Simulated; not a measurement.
# NaO2Rh, r2SCAN: a self-consistent calculation at fixed positions

Program: an electronic-structure code (development build), plane waves with its own PAW datasets. The cell is strained, with displaced atoms. It was generated, and needn't be a real material.

## Input

Lengths are in Å, energies in eV and positions fractional. Keys for the starting density, mixing and convergence are left out.

```yaml
crystal:
  lattice:
    - [3.145305, -0.036352, -0.033844]
    - [-1.604134, 2.716314, -0.043499]
    - [-0.035573, -1.915352, 5.385519]
  atoms:
    - { symbol: Na, position: [0.99066, 0.037727, 0.015952] }
    - { symbol: O, position: [0.222337, 0.498178, 0.698868] }
    - { symbol: O, position: [0.716912, 0.590017, 0.311073] }
    - { symbol: Rh, position: [0.544665, 0.037844, 0.508372] }
kpoints:
  mp_grid: { grid: [7, 7, 4], shift: [0.0, 0.0, 0.5] }
magnetization:
  spin_polarized: false
scf:
  occupations: { method: fermi_dirac }
  lower_state_search: "off"
hamiltonian:
  pseudopotentials: { kind: paw }
  xc: r2scan
basis:
  ecutwfc: 500
```

## Result

- Free energy: -9040.3970 eV per cell, -2260.0993 eV per atom (its zero depends on the PAW datasets)
- Energy extrapolated to zero smearing: -9040.3968 eV per cell
- Valence electrons: 38
- k-points at the start of the run: 98
- Spin: not polarised

Electrons near each atom are the smooth valence density's integral over a sphere (radii in Å: Na 1.40, O 0.95, Rh 1.40). The spheres may overlap, only waves up to 11 Å⁻¹ are summed, and the values aren't ionic charges.

| Atom | Electrons |
|---|---|
| Na 1 | 8.42 |
| O 2 | 5.72 |
| O 3 | 5.75 |
| Rh 4 | 16.76 |

Long-wave Fourier components of the smooth valence density, as the integral over the cell of the density times exp(-iG·r), in electrons:

| h k l | d, Å | Re | Im |
|---|---|---|---|
| 0 0 1 | 5.340 | -10.3 | 0.07 |
| 1 -1 0 | 2.704 | -1.34 | 3.35 |
| 0 1 -1 | 2.678 | -2.66 | 0.78 |
| 0 0 2 | 2.670 | 9.33 | -1.86 |
| 1 0 0 | 2.633 | -2.96 | 2.92 |
| 1 -1 1 | 2.599 | 8.13 | -3.12 |
| 1 0 -1 | 2.581 | 7.88 | -2.77 |
| 0 1 0 | 2.521 | 7.56 | -1.52 |
| 0 1 -2 | 2.284 | 20.2 | -2.66 |
| 1 -1 -1 | 2.260 | 18.2 | 5.03 |
| 1 0 1 | 2.191 | 19.2 | -1.71 |
| 1 0 -2 | 2.102 | 2.28 | 3.75 |
| 1 -1 2 | 2.088 | 0.60 | 2.56 |
| 0 1 1 | 2.019 | 1.92 | -0.89 |

This state isn't known to be the ground state.
